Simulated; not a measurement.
# Cd2O4H4GaMn3C, r2SCAN: a self-consistent calculation at fixed positions

Program: an electronic-structure code (development build), plane waves with its own PAW datasets. The cell is a stack of two films. It was generated, and needn't be a real material.

## Input

Lengths are in Å, energies in eV and positions fractional. Keys for the starting density, mixing and convergence are left out.

```yaml
crystal:
  lattice:
    - [4.712166, -0.013356, 0.014148]
    - [-0.00987, 3.576095, -0.016076]
    - [0.030596, -0.047042, 10.716716]
  atoms:
    - { symbol: Cd, position: [0.455385, 0.669564, 0.547058] }
    - { symbol: Cd, position: [0.963555, 0.166827, 0.38516] }
    - { symbol: O, position: [0.467348, 0.661801, 0.098014] }
    - { symbol: O, position: [0.963616, 0.644445, 0.234166] }
    - { symbol: O, position: [0.529878, 0.171786, 0.411781] }
    - { symbol: O, position: [0.017303, 0.660767, 0.515394] }
    - { symbol: H, position: [0.286674, 0.701262, 0.170059] }
    - { symbol: H, position: [0.803509, 0.646202, 0.168896] }
    - { symbol: H, position: [0.529634, 0.14628, 0.295912] }
    - { symbol: H, position: [0.017185, 0.164363, 0.053182] }
    - { symbol: Ga, position: [0.378331, 0.489306, 0.869765] }
    - { symbol: Mn, position: [0.328372, 0.017847, 0.710619] }
    - { symbol: Mn, position: [0.853562, 0.497993, 0.706911] }
    - { symbol: Mn, position: [0.840086, 0.98296, 0.875477] }
    - { symbol: C, position: [0.865015, 0.970469, 0.710971] }
kpoints:
  mp_grid: { grid: [4, 5, 2], shift: [0.5, 0.0, 0.0] }
magnetization:
  spin_polarized: false
scf:
  occupations: { method: cold, width: 0.1111 }
  lower_state_search: "off"
hamiltonian:
  pseudopotentials: { kind: paw }
  xc: r2scan
basis:
  ecutwfc: 500
```

## Result

- Free energy: -34614.4955 eV per cell, -2307.6330 eV per atom (its zero depends on the PAW datasets)
- Energy extrapolated to zero smearing: -34614.4941 eV per cell
- Valence electrons: 130
- k-points at the start of the run: 20
- Spin: not polarised

Electrons near each atom are the smooth valence density's integral over a sphere (radii in Å: Cd 1.40, O 0.95, H 0.66, Ga 1.40, Mn 1.40, C 1.06). The spheres may overlap, only waves up to 11 Å⁻¹ are summed, and the values aren't ionic charges.

| Atom | Electrons |
|---|---|
| Cd 1 | 19.02 |
| Cd 2 | 18.75 |
| O 3 | 5.54 |
| O 4 | 5.73 |
| O 5 | 5.68 |
| O 6 | 5.61 |
| H 7 | 0.69 |
| H 8 | 0.90 |
| H 9 | 0.57 |
| H 10 | 0.47 |
| Ga 11 | 11.86 |
| Mn 12 | 14.66 |
| Mn 13 | 15.45 |
| Mn 14 | 14.67 |
| C 15 | 4.30 |

Long-wave Fourier components of the smooth valence density, as its integral over the cell times exp(-iG·r), in electrons:

| h k l | d, Å | Re | Im |
|---|---|---|---|
| 0 0 1 | 10.716 | -26.2 | 29.2 |
| 0 0 2 | 5.358 | -6.57 | 13.2 |
| 1 0 0 | 4.712 | 3.25 | 4.21 |
| 1 0 1 | 4.323 | -0.36 | -8.90 |
| 1 0 -1 | 4.304 | -4.01 | 13.1 |
| 0 1 0 | 3.576 | -1.44 | 7.65 |
| 0 0 3 | 3.572 | -6.46 | -8.82 |
| 1 0 2 | 3.549 | -24.2 | 12.1 |
| 1 0 -2 | 3.528 | -5.53 | -22.0 |
| 0 1 -1 | 3.401 | 8.13 | 1.65 |
| 0 1 1 | 3.383 | -7.22 | 0.66 |
| 0 1 -2 | 2.987 | -31.7 | -8.33 |
| 0 1 2 | 2.962 | 21.1 | 24.4 |
| 1 -1 0 | 2.856 | 5.66 | 16.1 |

This state isn't known to be the ground state.
